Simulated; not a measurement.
# LaSe, PBE: a self-consistent calculation at fixed positions

Program: an electronic-structure code (development build), plane waves with its own PAW datasets. The cell is a known structure type with other elements put in, then strained and with its atoms displaced. It was generated, and needn't be a real material.

## Input

Lengths are in Å, energies in eV and positions fractional. Keys for the starting density, mixing and convergence are left out.

```yaml
crystal:
  lattice:
    - [0.001061, 2.952886, 2.953495]
    - [2.959884, -0.003552, 2.958108]
    - [2.961034, 2.95865, -0.004702]
  atoms:
    - { symbol: La, position: [0.988996, 0.072082, 0.99293] }
    - { symbol: Se, position: [0.433971, 0.493789, 0.503068] }
kpoints:
  mp_grid: { grid: [5, 5, 5], shift: [0.0, 0.0, 0.0] }
magnetization:
  spin_polarized: false
scf:
  occupations: { method: fermi_dirac }
  lower_state_search: "off"
hamiltonian:
  pseudopotentials: { kind: paw }
  xc: pbe
basis:
  ecutwfc: 420
```

## Result

- Free energy: -11722.2105 eV per cell, -5861.1053 eV per atom (its zero depends on the PAW datasets)
- Energy extrapolated to zero smearing: -11722.1903 eV per cell
- Valence electrons: 27
- k-points at the start of the run: 63
- Spin: not polarised

Electrons near each atom are the smooth valence density's integral over a sphere (radii in Å: La 1.40, Se 1.40). The spheres may overlap, only waves up to 11 Å⁻¹ are summed, and the values aren't ionic charges.

| Atom | Electrons |
|---|---|
| La 1 | 8.40 |
| Se 2 | 15.37 |

Long-wave Fourier components of the smooth valence density, as its integral over the cell times exp(-iG·r), in electrons:

| h k l | d, Å | Re | Im |
|---|---|---|---|
| 0 0 1 | 3.421 | -6.91 | 0.46 |
| 0 1 0 | 3.419 | -7.39 | -2.64 |
| 1 1 1 | 3.413 | -6.07 | -6.64 |
| 1 0 0 | 3.412 | -5.91 | -4.44 |
| 0 1 1 | 2.960 | 14.4 | -1.35 |
| 1 1 0 | 2.958 | 13.3 | 3.29 |
| 1 0 1 | 2.958 | 13.9 | 4.62 |
| 0 1 -1 | 2.095 | 9.58 | -0.30 |
| 1 1 2 | 2.093 | 9.07 | 2.82 |
| 1 0 -1 | 2.092 | 9.01 | 3.47 |
| 1 2 1 | 2.092 | 8.41 | 2.55 |
| 1 -1 0 | 2.091 | 9.03 | 3.82 |
| 2 1 1 | 2.088 | 6.95 | 5.68 |
| 0 1 2 | 1.786 | -6.07 | -0.28 |

This state isn't known to be the ground state.
